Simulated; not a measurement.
# PbBeO3, PBEsol: a self-consistent calculation at fixed positions

Program: an electronic-structure code (development build), plane waves with its own PAW datasets. The cell is a known structure type with other elements put in, at an estimated volume. It was generated, and needn't be a real material.

## Input

Lengths are in Å, energies in eV and positions fractional. Keys for the starting density, mixing and convergence are left out.

```yaml
crystal:
  lattice:
    - [3.693841, 0.0, 0.0]
    - [0.0, 3.693841, 0.0]
    - [0.0, 0.0, 4.55829]
  atoms:
    - { symbol: Pb, position: [0.0, 0.0, 0.0] }
    - { symbol: Be, position: [0.5, 0.5, 0.5674] }
    - { symbol: O, position: [0.5, 0.5, 0.2102] }
    - { symbol: O, position: [0.5, 0.0, 0.6915] }
    - { symbol: O, position: [0.0, 0.5, 0.6915] }
kpoints:
  mp_grid: { grid: [5, 5, 4], shift: [0.0, 0.0, 0.5] }
magnetization:
  spin_polarized: false
scf:
  occupations: { method: fermi_dirac }
  lower_state_search: "off"
hamiltonian:
  pseudopotentials: { kind: paw }
  xc: pbesol
basis:
  ecutwfc: 420
```

## Result

- Free energy: -13525.5519 eV per cell, -2705.1104 eV per atom (its zero depends on the PAW datasets)
- Energy extrapolated to zero smearing: -13525.5139 eV per cell
- Valence electrons: 34
- k-points at the start of the run: 12
- Spin: not polarised

Electrons near each atom are the smooth valence density's integral over a sphere (radii in Å: Pb 1.40, Be 1.31, O 0.95). The spheres may overlap, only waves up to 11 Å⁻¹ are summed, and the values aren't ionic charges.

| Atom | Electrons |
|---|---|
| Pb 1 | 11.82 |
| Be 2 | 2.81 |
| O 3 | 5.49 |
| O 4 | 5.55 |
| O 5 | 5.55 |

Long-wave Fourier components of the smooth valence density, as its integral over the cell times exp(-iG·r), in electrons:

| h k l | d, Å | Re | Im |
|---|---|---|---|
| 0 0 1 | 4.558 | 6.71 | 5.17 |
| 0 1 0 | 3.694 | 3.12 | 0.00 |
| 1 0 0 | 3.694 | 3.12 | 0.00 |
| 0 1 1 | 2.870 | 6.41 | 4.02 |
| 0 1 -1 | 2.870 | 6.41 | -4.02 |
| 1 0 1 | 2.870 | 6.41 | 4.02 |
| 1 0 -1 | 2.870 | 6.41 | -4.02 |
| 1 1 0 | 2.612 | 2.61 | 0.00 |
| 1 -1 0 | 2.612 | 2.61 | 0.00 |
| 0 0 2 | 2.279 | -2.72 | -6.42 |
| 1 1 1 | 2.266 | 8.49 | -9.84 |
| 1 1 -1 | 2.266 | 8.49 | 9.84 |
| 1 -1 1 | 2.266 | 8.49 | -9.84 |
| 1 -1 -1 | 2.266 | 8.49 | 9.84 |

This state isn't known to be the ground state.
